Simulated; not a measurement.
# Ag2O4Al2, HSE06: a self-consistent calculation at fixed positions

Program: an electronic-structure code (development build), plane waves with its own PAW datasets. The cell is strained, with displaced atoms. It was generated, and needn't be a real material.

## Input

Lengths are in Å, energies in eV and positions fractional. Keys for the starting density, mixing and convergence are left out.

```yaml
crystal:
  lattice:
    - [2.976616, 0.009268, 0.063056]
    - [-1.480281, 2.589906, -0.040348]
    - [0.266052, -0.042972, 12.687924]
  atoms:
    - { symbol: Ag, position: [0.322784, 0.655734, 0.250385] }
    - { symbol: Ag, position: [0.649909, 0.314876, 0.751955] }
    - { symbol: O, position: [0.351847, 0.677998, 0.079248] }
    - { symbol: O, position: [0.637442, 0.308064, 0.580061] }
    - { symbol: O, position: [0.301373, 0.659402, 0.411411] }
    - { symbol: O, position: [0.682519, 0.325411, 0.927963] }
    - { symbol: Al, position: [0.031993, 0.028327, 0.997908] }
    - { symbol: Al, position: [0.946362, 0.978523, 0.504373] }
kpoints:
  mp_grid: { grid: [4, 4, 1], shift: [0, 0, 0] }
magnetization:
  spin_polarized: false
scf:
  occupations: { method: gaussian, width: 0.1591 }
hamiltonian:
  pseudopotentials: { kind: paw }
  xc: hse06
basis:
  ecutwfc: 420
```

## Result

The hybrid ran on the mesh above. Its free energy and density were then corrected to a 7×7×2 mesh, by adding the change that a PBE run showed between the two meshes.

- Free energy: -18537.2017 eV per cell, -2317.1502 eV per atom (its zero depends on the PAW datasets)
- Valence electrons: 68
- k-points at the start of the run: 10
- Spin: not polarised

Electrons near each atom are the smooth valence density's integral over a sphere (radii in Å: Ag 1.40, O 0.95, Al 1.40). The spheres may overlap, only waves up to 11 Å⁻¹ are summed, and the values aren't ionic charges.

| Atom | Electrons |
|---|---|
| Ag 1 | 18.13 |
| Ag 2 | 18.01 |
| O 3 | 5.76 |
| O 4 | 5.78 |
| O 5 | 5.73 |
| O 6 | 5.80 |
| Al 7 | 3.25 |
| Al 8 | 2.88 |

Long-wave Fourier components of the smooth valence density, as the integral over the cell of the density times exp(-iG·r), in electrons:

| h k l | d, Å | Re | Im |
|---|---|---|---|
| 0 0 1 | 12.679 | 0.51 | -0.47 |
| 0 0 2 | 6.340 | -18.1 | 0.46 |
| 0 0 3 | 4.226 | 1.29 | 0.00 |
| 0 0 4 | 3.170 | 19.5 | -1.04 |
| 0 1 0 | 2.595 | -17.7 | -1.37 |
| 1 0 0 | 2.588 | -19.3 | -1.26 |
| 1 -1 0 | 2.574 | -19.8 | 0.11 |
| 1 0 1 | 2.552 | -25.8 | -0.74 |
| 0 1 -1 | 2.545 | -26.3 | -2.08 |
| 1 -1 1 | 2.542 | 25.3 | 0.63 |
| 0 1 1 | 2.538 | 25.9 | 2.44 |
| 0 0 5 | 2.536 | 1.81 | 1.52 |
| 1 0 -1 | 2.519 | 24.9 | 2.82 |
| 1 -1 -1 | 2.503 | -25.1 | 0.53 |

This state isn't known to be the ground state.
